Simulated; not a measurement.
# SrF6B2Sn, r2SCAN: a self-consistent calculation at fixed positions

Program: an electronic-structure code (development build), plane waves with its own PAW datasets. The cell is a known structure type with other elements put in, then strained and with its atoms displaced. It was generated, and needn't be a real material.

## Input

Lengths are in Å, energies in eV and positions fractional. Keys for the starting density, mixing and convergence are left out.

```yaml
crystal:
  lattice:
    - [2.631956, 4.496907, -0.042717]
    - [-2.583189, 4.468752, -0.02177]
    - [-2.623141, 1.438079, 5.86922]
  atoms:
    - { symbol: Sr, position: [0.014605, 0.001999, 0.991893] }
    - { symbol: F, position: [0.451852, 0.24577, 0.749069] }
    - { symbol: F, position: [0.370071, 0.699575, 0.743193] }
    - { symbol: F, position: [0.936715, 0.589577, 0.745172] }
    - { symbol: F, position: [0.574416, 0.763112, 0.261036] }
    - { symbol: F, position: [0.64646, 0.284479, 0.245586] }
    - { symbol: F, position: [0.048995, 0.403072, 0.282944] }
    - { symbol: B, position: [0.262576, 0.486825, 0.763062] }
    - { symbol: B, position: [0.682524, 0.556326, 0.208727] }
    - { symbol: Sn, position: [0.529948, 0.955781, 0.504919] }
kpoints:
  mp_grid: { grid: [4, 5, 3], shift: [0.5, 0.0, 0.5] }
magnetization:
  spin_polarized: false
scf:
  occupations: { method: fermi_dirac, width: 0.0219 }
  lower_state_search: "off"
hamiltonian:
  pseudopotentials: { kind: paw }
  xc: r2scan
basis:
  ecutwfc: 500
```

## Result

- Free energy: -14758.5646 eV per cell, -1475.8565 eV per atom (its zero depends on the PAW datasets)
- Energy extrapolated to zero smearing: -14758.5615 eV per cell
- Valence electrons: 72
- k-points at the start of the run: 30
- Spin: not polarised

Electrons near each atom are the smooth valence density's integral over a sphere (radii in Å: Sr 1.40, F 0.96, B 1.15, Sn 1.40). The spheres may overlap, only waves up to 11 Å⁻¹ are summed, and the values aren't ionic charges.

| Atom | Electrons |
|---|---|
| Sr 1 | 8.00 |
| F 2 | 7.01 |
| F 3 | 6.88 |
| F 4 | 6.86 |
| F 5 | 7.11 |
| F 6 | 6.85 |
| F 7 | 6.77 |
| B 8 | 5.96 |
| B 9 | 6.12 |
| Sn 10 | 12.46 |

Long-wave Fourier components of the smooth valence density, as its integral over the cell times exp(-iG·r), in electrons:

| h k l | d, Å | Re | Im |
|---|---|---|---|
| 0 0 1 | 5.869 | -5.18 | 0.86 |
| 1 0 0 | 4.371 | -12.6 | 3.06 |
| 1 1 0 | 4.359 | -10.0 | -1.94 |
| 0 1 1 | 4.347 | -8.93 | -3.40 |
| 1 0 -1 | 4.051 | 1.93 | -1.20 |
| 0 1 0 | 3.998 | -0.46 | 2.68 |
| 1 1 1 | 3.971 | 5.55 | 1.48 |
| 1 1 -1 | 3.163 | 24.9 | -0.08 |
| 0 1 2 | 3.142 | 27.4 | 1.44 |
| 1 0 1 | 3.134 | 23.1 | -1.95 |
| 0 0 2 | 2.934 | -20.5 | 1.37 |
| 1 0 -2 | 2.799 | 2.47 | -3.23 |
| 0 1 -1 | 2.771 | 2.14 | -1.42 |
| 1 1 2 | 2.750 | 1.42 | -3.15 |

This state isn't known to be the ground state.
